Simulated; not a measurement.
# N2Lu2, a composed functional with spin-orbit coupling: a self-consistent calculation at fixed positions

Program: an electronic-structure code (development build), plane waves with its own PAW datasets. The cell is a known structure type with other elements put in, at an estimated volume. It was generated, and needn't be a real material.

## Input

Lengths are in Å, energies in eV and positions fractional. Keys for the starting density, mixing and convergence are left out.

```yaml
crystal:
  lattice:
    - [3.326196, 0.0, 0.0]
    - [-1.663098, 2.880573, 0.0]
    - [0.0, 0.0, 6.20845]
  atoms:
    - { symbol: "N", position: [0.0, 0.0, 0.0] }
    - { symbol: "N", position: [0.0, 0.0, 0.5] }
    - { symbol: Lu, position: [0.3333, 0.6667, 0.25] }
    - { symbol: Lu, position: [0.6666, 0.3333, 0.75] }
kpoints:
  mp_grid: { grid: [4, 4, 2], shift: [0, 0, 0] }
magnetization:
  noncollinear: true
  spin_orbit: true
scf:
  occupations: { method: fermi_dirac, width: 0.1387 }
hamiltonian:
  pseudopotentials: { kind: paw_fr }
  xc: { exchange: pbe, correlation: pbe, exx: { coeff: 0.075 } }
basis:
  ecutwfc: 420
```

## Result

The hybrid ran on the mesh above. Its free energy and density were then corrected to a 6×6×3 mesh, by adding the change that a PBE run showed between the two meshes.

- Free energy: -30261.8001 eV per cell, -7565.4500 eV per atom (its zero depends on the PAW datasets)
- Valence electrons: 60
- k-points at the start of the run: 14
- Spin: spinor wavefunctions, with every site's spin moment under 0.01 μB

Electrons near each atom are the smooth valence density's integral over a sphere (radii in Å: N 1.02, Lu 1.40). The spheres may overlap, only waves up to 11 Å⁻¹ are summed, and the values aren't ionic charges.

| Atom | Electrons |
|---|---|
| N 1 | 4.78 |
| N 2 | 4.78 |
| Lu 3 | 22.95 |
| Lu 4 | 22.95 |

Long-wave Fourier components of the smooth valence density, as the integral over the cell of the density times exp(-iG·r), in electrons:

| h k l | d, Å | Re | Im |
|---|---|---|---|
| 0 0 2 | 3.104 | -27.7 | 0.00 |
| 0 1 0 | 2.881 | -9.95 | 0.00 |
| 1 0 0 | 2.881 | -9.95 | -0.01 |
| 1 -1 0 | 2.881 | -9.95 | -0.01 |
| 0 1 1 | 2.613 | 27.4 | 0.00 |
| 0 1 -1 | 2.613 | -27.4 | 0.00 |
| 1 0 1 | 2.613 | -27.4 | -0.01 |
| 1 0 -1 | 2.613 | 27.4 | 0.01 |
| 1 -1 1 | 2.613 | 27.4 | 0.01 |
| 1 -1 -1 | 2.613 | -27.4 | -0.01 |
| 0 1 2 | 2.111 | 17.7 | 0.00 |
| 0 1 -2 | 2.111 | 17.7 | 0.00 |
| 1 0 2 | 2.111 | 17.7 | 0.00 |
| 1 0 -2 | 2.111 | 17.7 | 0.00 |

This state isn't known to be the ground state.
